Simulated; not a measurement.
# PbAs, HSE06: a self-consistent calculation at fixed positions

Program: an electronic-structure code (development build), plane waves with its own PAW datasets. The cell is a known structure type with other elements put in, at an estimated volume. It was generated, and needn't be a real material.

## Input

Lengths are in Å, energies in eV and positions fractional. Keys for the starting density, mixing and convergence are left out.

```yaml
crystal:
  lattice:
    - [0.0, 3.156662, 3.156662]
    - [3.156662, 0.0, 3.156662]
    - [3.156662, 3.156662, 0.0]
  atoms:
    - { symbol: Pb, position: [0.0, 0.0, 0.0] }
    - { symbol: As, position: [0.25, 0.25, 0.25] }
kpoints:
  mp_grid: { grid: [3, 3, 3], shift: [0, 0, 0] }
magnetization:
  spin_polarized: false
scf:
  occupations: { method: fermi_dirac }
hamiltonian:
  pseudopotentials: { kind: paw }
  xc: hse06
basis:
  ecutwfc: 420
```

## Result

The hybrid ran on the mesh above. Its free energy and density were then corrected to a 5×5×5 mesh, by adding the change that a PBE run showed between the two meshes.

- Free energy: -16766.7646 eV per cell, -8383.3823 eV per atom (its zero depends on the PAW datasets)
- Valence electrons: 29
- k-points at the start of the run: 4
- Spin: not polarised

Electrons near each atom are the smooth valence density's integral over a sphere (radii in Å: Pb 1.40, As 1.40). The spheres may overlap, only waves up to 11 Å⁻¹ are summed, and the values aren't ionic charges.

| Atom | Electrons |
|---|---|
| Pb 1 | 12.07 |
| As 2 | 14.04 |

Long-wave Fourier components of the smooth valence density, as its integral over the cell times exp(-iG·r), in electrons:

| h k l | d, Å | Re | Im |
|---|---|---|---|
| 0 0 1 | 3.645 | 8.89 | -11.3 |
| 0 1 0 | 3.645 | 8.89 | -11.3 |
| 1 0 0 | 3.645 | 8.89 | -11.3 |
| 1 1 1 | 3.645 | 8.89 | 11.3 |
| 0 1 1 | 3.157 | -2.49 | 0.00 |
| 1 0 1 | 3.157 | -2.49 | 0.00 |
| 1 1 0 | 3.157 | -2.49 | 0.00 |
| 0 1 -1 | 2.232 | 13.1 | 0.00 |
| 1 0 -1 | 2.232 | 13.1 | 0.00 |
| 1 1 2 | 2.232 | 13.1 | 0.00 |
| 1 2 1 | 2.232 | 13.1 | 0.00 |
| 1 -1 0 | 2.232 | 13.1 | 0.00 |
| 2 1 1 | 2.232 | 13.1 | 0.00 |
| 0 1 2 | 1.903 | 3.88 | 6.73 |

This state isn't known to be the ground state.
